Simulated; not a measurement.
# Sr4Cd2Sn2, r2SCAN: a self-consistent calculation at fixed positions

Program: an electronic-structure code (development build), plane waves with its own PAW datasets. The cell is a known structure type with other elements put in, at an estimated volume. It was generated, and needn't be a real material.

## Input

Lengths are in Å, energies in eV and positions fractional. Keys for the starting density, mixing and convergence are left out.

```yaml
crystal:
  lattice:
    - [5.361407, 0.0, 0.0]
    - [-2.680703, 4.643118, 0.0]
    - [0.0, 0.0, 10.863564]
  atoms:
    - { symbol: Sr, position: [0.3333, 0.6667, 0.4184] }
    - { symbol: Sr, position: [0.6666, 0.3333, 0.9184] }
    - { symbol: Sr, position: [0.3333, 0.6667, 0.0816] }
    - { symbol: Sr, position: [0.6667, 0.3334, 0.5816] }
    - { symbol: Cd, position: [0.0, 0.0, 0.25] }
    - { symbol: Cd, position: [0.0, 0.0, 0.75] }
    - { symbol: Sn, position: [0.3333, 0.6667, 0.75] }
    - { symbol: Sn, position: [0.6666, 0.3333, 0.25] }
kpoints:
  mp_grid: { grid: [4, 4, 2], shift: [0.0, 0.0, 0.5] }
magnetization:
  spin_polarized: false
scf:
  occupations: { method: fermi_dirac }
  lower_state_search: "off"
hamiltonian:
  pseudopotentials: { kind: paw }
  xc: r2scan
basis:
  ecutwfc: 500
```

## Result

- Free energy: -42836.8143 eV per cell, -5354.6018 eV per atom (its zero depends on the PAW datasets)
- Energy extrapolated to zero smearing: -42836.7058 eV per cell
- Valence electrons: 108
- k-points at the start of the run: 16
- Spin: not polarised

Electrons near each atom are the smooth valence density's integral over a sphere (radii in Å: Sr 1.40, Cd 1.40, Sn 1.40). The spheres may overlap, only waves up to 11 Å⁻¹ are summed, and the values aren't ionic charges.

| Atom | Electrons |
|---|---|
| Sr 1 | 8.02 |
| Sr 2 | 8.02 |
| Sr 3 | 8.02 |
| Sr 4 | 8.02 |
| Cd 5 | 18.68 |
| Cd 6 | 18.68 |
| Sn 7 | 12.25 |
| Sn 8 | 12.25 |

Long-wave Fourier components of the smooth valence density, as its integral over the cell times exp(-iG·r), in electrons:

| h k l | d, Å | Re | Im |
|---|---|---|---|
| 0 0 2 | 5.432 | -43.0 | 0.00 |
| 0 1 0 | 4.643 | 9.13 | 0.00 |
| 1 0 0 | 4.643 | 9.12 | -0.01 |
| 1 -1 0 | 4.643 | 9.12 | -0.01 |
| 0 1 1 | 4.269 | -7.41 | 0.00 |
| 0 1 -1 | 4.269 | 7.41 | 0.00 |
| 1 0 1 | 4.269 | 7.41 | 0.00 |
| 1 0 -1 | 4.269 | -7.41 | -0.01 |
| 1 -1 1 | 4.269 | -7.41 | 0.00 |
| 1 -1 -1 | 4.269 | 7.41 | 0.00 |
| 0 1 2 | 3.529 | -25.8 | 0.00 |
| 0 1 -2 | 3.529 | -25.9 | 0.00 |
| 1 0 2 | 3.529 | -25.8 | 0.00 |
| 1 0 -2 | 3.529 | -25.8 | 0.00 |

This state isn't known to be the ground state.
